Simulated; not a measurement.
# Ti4P4, PBE: a self-consistent calculation at fixed positions

Program: an electronic-structure code (development build), plane waves with its own PAW datasets. The cell is strained, with displaced atoms. It was generated, and needn't be a real material.

## Input

Lengths are in Å, energies in eV and positions fractional. Keys for the starting density, mixing and convergence are left out.

```yaml
crystal:
  lattice:
    - [3.542956, -0.007343, 0.031153]
    - [-1.777837, 3.021248, -0.027717]
    - [0.104197, -0.046887, 11.622048]
  atoms:
    - { symbol: Ti, position: [0.343964, 0.719446, 0.125206] }
    - { symbol: Ti, position: [0.671895, 0.324321, 0.625156] }
    - { symbol: Ti, position: [0.26931, 0.641864, 0.383062] }
    - { symbol: Ti, position: [0.644713, 0.258543, 0.875788] }
    - { symbol: P, position: [0.976394, 0.980724, 0.0042] }
    - { symbol: P, position: [0.992331, 0.961038, 0.502461] }
    - { symbol: P, position: [0.702567, 0.308974, 0.253694] }
    - { symbol: P, position: [0.347277, 0.697505, 0.758307] }
kpoints:
  mp_grid: { grid: [6, 6, 2], shift: [0.0, 0.5, 0.0] }
magnetization:
  spin_polarized: false
scf:
  occupations: { method: fermi_dirac }
  lower_state_search: "off"
hamiltonian:
  pseudopotentials: { kind: paw }
  xc: pbe
basis:
  ecutwfc: 420
```

## Result

- Free energy: -13029.6448 eV per cell, -1628.7056 eV per atom (its zero depends on the PAW datasets)
- Energy extrapolated to zero smearing: -13029.5679 eV per cell
- Valence electrons: 68
- k-points at the start of the run: 36
- Spin: not polarised

Electrons near each atom are the smooth valence density's integral over a sphere (radii in Å: Ti 1.40, P 1.39). The spheres may overlap, only waves up to 11 Å⁻¹ are summed, and the values aren't ionic charges.

| Atom | Electrons |
|---|---|
| Ti 1 | 11.19 |
| Ti 2 | 11.09 |
| Ti 3 | 11.22 |
| Ti 4 | 11.27 |
| P 5 | 4.89 |
| P 6 | 4.96 |
| P 7 | 4.88 |
| P 8 | 4.95 |

Long-wave Fourier components of the smooth valence density, as its integral over the cell times exp(-iG·r), in electrons:

| h k l | d, Å | Re | Im |
|---|---|---|---|
| 0 0 1 | 11.620 | -0.23 | 0.32 |
| 0 0 2 | 5.810 | 1.07 | 0.22 |
| 0 0 3 | 3.873 | -1.18 | -0.84 |
| 1 -1 0 | 3.061 | -19.3 | -0.35 |
| 1 0 0 | 3.050 | -10.9 | -0.49 |
| 0 1 0 | 3.018 | -7.23 | -0.23 |
| 1 -1 1 | 2.974 | 11.3 | 1.66 |
| 1 0 1 | 2.958 | -17.5 | -1.96 |
| 1 -1 -1 | 2.946 | -12.9 | 0.52 |
| 1 0 -1 | 2.942 | 11.4 | 3.37 |
| 0 1 -1 | 2.926 | -10.6 | -1.34 |
| 0 1 1 | 2.915 | 19.4 | 1.67 |
| 0 0 4 | 2.905 | -21.4 | 0.80 |
| 1 -1 2 | 2.730 | 3.11 | -1.50 |

This state isn't known to be the ground state.
